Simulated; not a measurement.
# Sb4I4Se4, r2SCAN: a self-consistent calculation at fixed positions

Program: an electronic-structure code (development build), plane waves with its own PAW datasets. The cell is a known structure type with other elements put in, then strained and with its atoms displaced. It was generated, and needn't be a real material.

## Input

Lengths are in Å, energies in eV and positions fractional. Keys for the starting density, mixing and convergence are left out.

```yaml
crystal:
  lattice:
    - [8.545754, -0.103694, -0.124331]
    - [-0.122902, 10.174915, 0.133421]
    - [-0.059757, 0.054104, 4.18033]
  atoms:
    - { symbol: Sb, position: [0.104965, 0.144969, 0.280012] }
    - { symbol: Sb, position: [0.887772, 0.86524, 0.75482] }
    - { symbol: Sb, position: [0.608624, 0.374334, 0.288029] }
    - { symbol: Sb, position: [0.362012, 0.635186, 0.761719] }
    - { symbol: I, position: [0.540635, 0.826048, 0.215805] }
    - { symbol: I, position: [0.501075, 0.160441, 0.748361] }
    - { symbol: I, position: [0.009933, 0.694745, 0.254944] }
    - { symbol: I, position: [0.035939, 0.312829, 0.740276] }
    - { symbol: Se, position: [0.827992, 0.045889, 0.211932] }
    - { symbol: Se, position: [0.163804, 0.972765, 0.752315] }
    - { symbol: Se, position: [0.346866, 0.460319, 0.220701] }
    - { symbol: Se, position: [0.664709, 0.561892, 0.74054] }
kpoints:
  mp_grid: { grid: [2, 2, 4], shift: [0.5, 0.5, 0.5] }
magnetization:
  spin_polarized: false
scf:
  occupations: { method: fermi_dirac }
  lower_state_search: "off"
hamiltonian:
  pseudopotentials: { kind: paw }
  xc: r2scan
basis:
  ecutwfc: 500
```

## Result

- Free energy: -78023.4615 eV per cell, -6501.9551 eV per atom (its zero depends on the PAW datasets)
- Energy extrapolated to zero smearing: -78023.4612 eV per cell
- Valence electrons: 192
- k-points at the start of the run: 8
- Spin: not polarised

Electrons near each atom are the smooth valence density's integral over a sphere (radii in Å: Sb 1.40, I 1.40, Se 1.40). The spheres may overlap, only waves up to 11 Å⁻¹ are summed, and the values aren't ionic charges.

| Atom | Electrons |
|---|---|
| Sb 1 | 13.10 |
| Sb 2 | 12.96 |
| Sb 3 | 12.97 |
| Sb 4 | 12.87 |
| I 5 | 15.07 |
| I 6 | 15.07 |
| I 7 | 15.13 |
| I 8 | 15.20 |
| Se 9 | 15.06 |
| Se 10 | 15.10 |
| Se 11 | 15.18 |
| Se 12 | 14.96 |

Long-wave Fourier components of the smooth valence density, as the integral over the cell of the density times exp(-iG·r), in electrons:

| h k l | d, Å | Re | Im |
|---|---|---|---|
| 0 1 0 | 10.170 | 3.93 | 1.22 |
| 1 0 0 | 8.541 | 0.35 | -0.74 |
| 1 -1 0 | 6.618 | 35.9 | 5.70 |
| 1 1 0 | 6.466 | 22.2 | 3.85 |
| 0 2 0 | 5.085 | 5.88 | -5.80 |
| 1 -2 0 | 4.415 | -0.81 | -0.28 |
| 1 2 0 | 4.325 | -15.0 | 0.85 |
| 2 0 0 | 4.271 | 29.1 | -13.3 |
| 0 0 1 | 4.178 | 2.72 | 1.26 |
| 2 -1 0 | 3.971 | 20.3 | 2.07 |
| 2 1 0 | 3.905 | -14.7 | -4.76 |
| 0 1 1 | 3.900 | 2.44 | 7.61 |
| 0 1 -1 | 3.830 | 4.12 | 2.66 |
| 1 0 -1 | 3.796 | -9.46 | -1.32 |

This state isn't known to be the ground state.
